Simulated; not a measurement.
# Ni2Si2, r2SCANh: a self-consistent calculation at fixed positions

Program: an electronic-structure code (development build), plane waves with its own PAW datasets. The cell is a known structure type with other elements put in, at an estimated volume. It was generated, and needn't be a real material.

## Input

Lengths are in Å, energies in eV and positions fractional. Keys for the starting density, mixing and convergence are left out.

```yaml
crystal:
  lattice:
    - [3.483989, 0.0, 0.0]
    - [-1.741994, 3.017226, 0.0]
    - [0.0, 0.0, 4.545254]
  atoms:
    - { symbol: Ni, position: [0.0, 0.0, 0.0] }
    - { symbol: Ni, position: [0.0, 0.0, 0.5] }
    - { symbol: Si, position: [0.3333, 0.6667, 0.25] }
    - { symbol: Si, position: [0.6666, 0.3333, 0.75] }
kpoints:
  mp_grid: { grid: [4, 4, 3], shift: [0, 0, 0] }
magnetization:
  spin_polarized: false
scf:
  occupations: { method: fermi_dirac, width: 0.0198 }
hamiltonian:
  pseudopotentials: { kind: paw }
  xc: r2scanh
basis:
  ecutwfc: 500
```

## Result

The hybrid ran on the mesh above. Its free energy and density were then corrected to a 6×6×4 mesh, by adding the change that an r2SCAN run showed between the two meshes.

- Free energy: -12967.4128 eV per cell, -3241.8532 eV per atom (its zero depends on the PAW datasets)
- Valence electrons: 44
- k-points at the start of the run: 14
- Spin: not polarised

Electrons near each atom are the smooth valence density's integral over a sphere (radii in Å: Ni 1.38, Si 1.40). The spheres may overlap, only waves up to 11 Å⁻¹ are summed, and the values aren't ionic charges.

| Atom | Electrons |
|---|---|
| Ni 1 | 18.54 |
| Ni 2 | 18.54 |
| Si 3 | 3.69 |
| Si 4 | 3.69 |

Long-wave Fourier components of the smooth valence density, as its integral over the cell times exp(-iG·r), in electrons:

| h k l | d, Å | Re | Im |
|---|---|---|---|
| 0 1 0 | 3.017 | 26.4 | 0.00 |
| 1 0 0 | 3.017 | 26.4 | 0.00 |
| 1 -1 0 | 3.017 | 26.4 | 0.00 |
| 0 1 1 | 2.514 | 0.88 | 0.00 |
| 0 1 -1 | 2.514 | -0.88 | 0.00 |
| 1 -1 1 | 2.514 | 0.88 | 0.00 |
| 1 -1 -1 | 2.514 | -0.88 | 0.00 |
| 1 0 1 | 2.514 | -0.88 | 0.00 |
| 1 0 -1 | 2.514 | 0.88 | 0.00 |
| 0 0 2 | 2.273 | 22.5 | 0.00 |
| 0 1 2 | 1.815 | 19.0 | 0.00 |
| 0 1 -2 | 1.815 | 19.0 | 0.00 |
| 1 0 2 | 1.815 | 19.0 | 0.00 |
| 1 0 -2 | 1.815 | 19.0 | 0.00 |

This state isn't known to be the ground state.
